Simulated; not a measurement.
# SiH4, a composed functional: a self-consistent calculation at fixed positions

Program: an electronic-structure code (development build), plane waves with its own PAW datasets. The system is an isolated atom, molecule or cluster in a periodic box.

## Input

Lengths are in Å, energies in eV and positions fractional. Keys for the starting density, mixing and convergence are left out.

```yaml
crystal:
  lattice:
    - [11.094575, 0.0, 0.0]
    - [0.0, 11.439999, 0.0]
    - [0.0, 0.0, 11.236452]
  atoms:
    - { symbol: Si, position: [0.476795529, 0.495854302, 0.466418799] }
    - { symbol: H, position: [0.414690798, 0.400665267, 0.426747078] }
    - { symbol: H, position: [0.586860217, 0.512010112, 0.407923257] }
    - { symbol: H, position: [0.413139783, 0.599334733, 0.452757304] }
    - { symbol: H, position: [0.493567199, 0.480071348, 0.592076743] }
kpoints:
  mp_grid: { grid: [1, 1, 1], shift: [0.0, 0.0, 0.0] }
magnetization:
  spin_polarized: false
scf:
  occupations: { method: methfessel_paxton, width: 0.0529 }
  lower_state_search: "off"
hamiltonian:
  pseudopotentials: { kind: paw }
  xc: { exchange: r2scan, correlation: pbe }
basis:
  ecutwfc: 500
```

## Result

- Free energy: -703.0017 eV per cell, -140.6003 eV per atom (its zero depends on the PAW datasets)
- Energy extrapolated to zero smearing: -703.0017 eV per cell
- Valence electrons: 8
- k-points at the start of the run: 1
- Spin: not polarised

Electrons near each atom are the smooth valence density's integral over a sphere (radii in Å: Si 1.40, H 0.66). The spheres may overlap, only waves up to 11 Å⁻¹ are summed, and the values aren't ionic charges.

| Atom | Electrons |
|---|---|
| Si 1 | 4.41 |
| H 2 | 0.81 |
| H 3 | 0.79 |
| H 4 | 0.80 |
| H 5 | 0.76 |

Long-wave Fourier components of the smooth valence density, as its integral over the cell times exp(-iG·r), in electrons:

| h k l | d, Å | Re | Im |
|---|---|---|---|
| 0 1 0 | 11.440 | -7.18 | -0.13 |
| 0 0 1 | 11.236 | -7.00 | -1.47 |
| 1 0 0 | 11.095 | -7.08 | -1.07 |
| 0 1 1 | 8.016 | 6.28 | 1.33 |
| 0 1 -1 | 8.016 | 6.27 | -1.18 |
| 1 1 0 | 7.964 | 6.32 | 0.95 |
| 1 -1 0 | 7.964 | 6.41 | 0.67 |
| 1 0 1 | 7.895 | 6.02 | 2.20 |
| 1 0 -1 | 7.895 | 6.36 | -0.19 |
| 1 1 1 | 6.498 | -5.47 | -1.81 |
| 1 1 -1 | 6.498 | -5.62 | 0.08 |
| 1 -1 1 | 6.498 | -5.48 | -1.76 |
| 1 -1 -1 | 6.498 | -5.69 | 0.39 |
| 0 2 0 | 5.720 | 5.15 | 0.23 |

This state isn't known to be the ground state.
